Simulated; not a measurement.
# MgCl2, revPBE: a self-consistent calculation at fixed positions

Program: an electronic-structure code (development build), plane waves with its own PAW datasets. The cell is a known structure type with other elements put in, at an estimated volume. It was generated, and needn't be a real material.

## Input

Lengths are in Å, energies in eV and positions fractional. Keys for the starting density, mixing and convergence are left out.

```yaml
crystal:
  lattice:
    - [3.665243, 0.0, 0.0]
    - [-1.832621, 3.174196, 0.0]
    - [0.0, 0.0, 6.022157]
  atoms:
    - { symbol: Mg, position: [0.0, 0.0, 0.0] }
    - { symbol: Cl, position: [0.33333, 0.66667, 0.25] }
    - { symbol: Cl, position: [0.66667, 0.33333, 0.75] }
kpoints:
  mp_grid: { grid: [6, 6, 3], shift: [0.0, 0.0, 0.5] }
magnetization:
  spin_polarized: false
scf:
  occupations: { method: fermi_dirac, width: 0.1105 }
  lower_state_search: "off"
hamiltonian:
  pseudopotentials: { kind: paw }
  xc: revpbe
basis:
  ecutwfc: 420
```

## Result

- Free energy: -4095.6671 eV per cell, -1365.2224 eV per atom (its zero depends on the PAW datasets)
- Energy extrapolated to zero smearing: -4095.6671 eV per cell
- Valence electrons: 24
- k-points at the start of the run: 17
- Spin: not polarised

Electrons near each atom are the smooth valence density's integral over a sphere (radii in Å: Mg 1.40, Cl 1.28). The spheres may overlap, only waves up to 11 Å⁻¹ are summed, and the values aren't ionic charges.

| Atom | Electrons |
|---|---|
| Mg 1 | 8.83 |
| Cl 2 | 6.25 |
| Cl 3 | 6.25 |

Long-wave Fourier components of the smooth valence density, as its integral over the cell times exp(-iG·r), in electrons:

| h k l | d, Å | Re | Im |
|---|---|---|---|
| 0 0 1 | 6.022 | 8.74 | 0.00 |
| 0 1 0 | 3.174 | 3.37 | 0.00 |
| 1 0 0 | 3.174 | 3.37 | 0.00 |
| 1 -1 0 | 3.174 | 3.37 | 0.00 |
| 0 0 2 | 3.011 | -0.03 | 0.00 |
| 0 1 1 | 2.808 | 12.3 | 0.00 |
| 0 1 -1 | 2.808 | 1.26 | 0.00 |
| 1 0 1 | 2.808 | 1.26 | 0.00 |
| 1 0 -1 | 2.808 | 12.3 | 0.00 |
| 1 -1 1 | 2.808 | 12.3 | 0.00 |
| 1 -1 -1 | 2.808 | 1.26 | 0.00 |
| 0 1 2 | 2.184 | 8.04 | 0.00 |
| 0 1 -2 | 2.184 | 7.79 | 0.00 |
| 1 0 2 | 2.184 | 7.79 | 0.00 |

This state isn't known to be the ground state.
